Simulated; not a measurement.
# Pb2O6Y2S, a composed functional: a self-consistent calculation at fixed positions

Program: an electronic-structure code (development build), plane waves with its own PAW datasets. The cell is a crystal's, with a point defect. It was generated, and needn't be a real material.

## Input

Lengths are in Å, energies in eV and positions fractional. Keys for the starting density, mixing and convergence are left out.

```yaml
crystal:
  lattice:
    - [3.061351, 3.093082, 0.012584]
    - [3.112227, -3.16154, -4.366706]
    - [-3.102946, 3.116983, -4.328315]
  atoms:
    - { symbol: Pb, position: [0.997004, 0.007676, 0.996105] }
    - { symbol: Pb, position: [0.999727, 0.496195, 0.506224] }
    - { symbol: O, position: [0.488965, 0.273157, 0.229922] }
    - { symbol: O, position: [0.480406, 0.771165, 0.728405] }
    - { symbol: O, position: [0.956177, 0.011322, 0.4856] }
    - { symbol: O, position: [0.960034, 0.510574, 0.994369] }
    - { symbol: O, position: [0.492283, 0.754609, 0.240842] }
    - { symbol: O, position: [0.471042, 0.2655, 0.735543] }
    - { symbol: "Y", position: [0.477754, 0.020046, 0.486584] }
    - { symbol: "Y", position: [0.470636, 0.522254, 0.996557] }
    - { symbol: S, position: [0.037338, 0.255212, 0.763187] }
kpoints:
  mp_grid: { grid: [4, 3, 3], shift: [0.5, 0.5, 0.5] }
magnetization:
  spin_polarized: false
scf:
  occupations: { method: gaussian, width: 0.0346 }
  lower_state_search: "off"
hamiltonian:
  pseudopotentials: { kind: paw }
  xc: { exchange: pbe, correlation: none }
basis:
  ecutwfc: 420
```

## Result

- Free energy: -35369.7101 eV per cell, -3215.4282 eV per atom (its zero depends on the PAW datasets)
- Energy extrapolated to zero smearing: -35369.7083 eV per cell
- Valence electrons: 92
- k-points at the start of the run: 18
- Spin: not polarised

Electrons near each atom are the smooth valence density's integral over a sphere (radii in Å: Pb 1.40, O 0.95, Y 1.40, S 1.32). The spheres may overlap, only waves up to 11 Å⁻¹ are summed, and the values aren't ionic charges.

| Atom | Electrons |
|---|---|
| Pb 1 | 12.10 |
| Pb 2 | 12.01 |
| O 3 | 5.61 |
| O 4 | 5.59 |
| O 5 | 5.61 |
| O 6 | 5.62 |
| O 7 | 5.62 |
| O 8 | 5.69 |
| Y 9 | 9.33 |
| Y 10 | 9.39 |
| S 11 | 6.01 |

Long-wave Fourier components of the smooth valence density, as its integral over the cell times exp(-iG·r), in electrons:

| h k l | d, Å | Re | Im |
|---|---|---|---|
| 0 1 0 | 6.224 | -0.58 | -5.31 |
| 0 0 1 | 6.170 | 0.20 | 4.42 |
| 0 1 -1 | 4.417 | -9.31 | 2.41 |
| 1 0 0 | 4.352 | -1.95 | -2.53 |
| 0 1 1 | 4.347 | -1.75 | 0.61 |
| 1 -1 0 | 3.585 | 1.25 | 4.68 |
| 1 0 1 | 3.561 | 2.14 | 3.81 |
| 1 0 -1 | 3.551 | -1.15 | -4.21 |
| 1 1 0 | 3.548 | -0.78 | -3.39 |
| 1 -1 1 | 3.116 | 14.9 | 0.14 |
| 0 2 0 | 3.112 | 14.4 | -0.65 |
| 0 0 2 | 3.085 | 14.6 | -1.24 |
| 1 -1 -1 | 3.084 | 19.9 | 0.39 |
| 1 1 -1 | 3.084 | 14.5 | 0.49 |

This state isn't known to be the ground state.
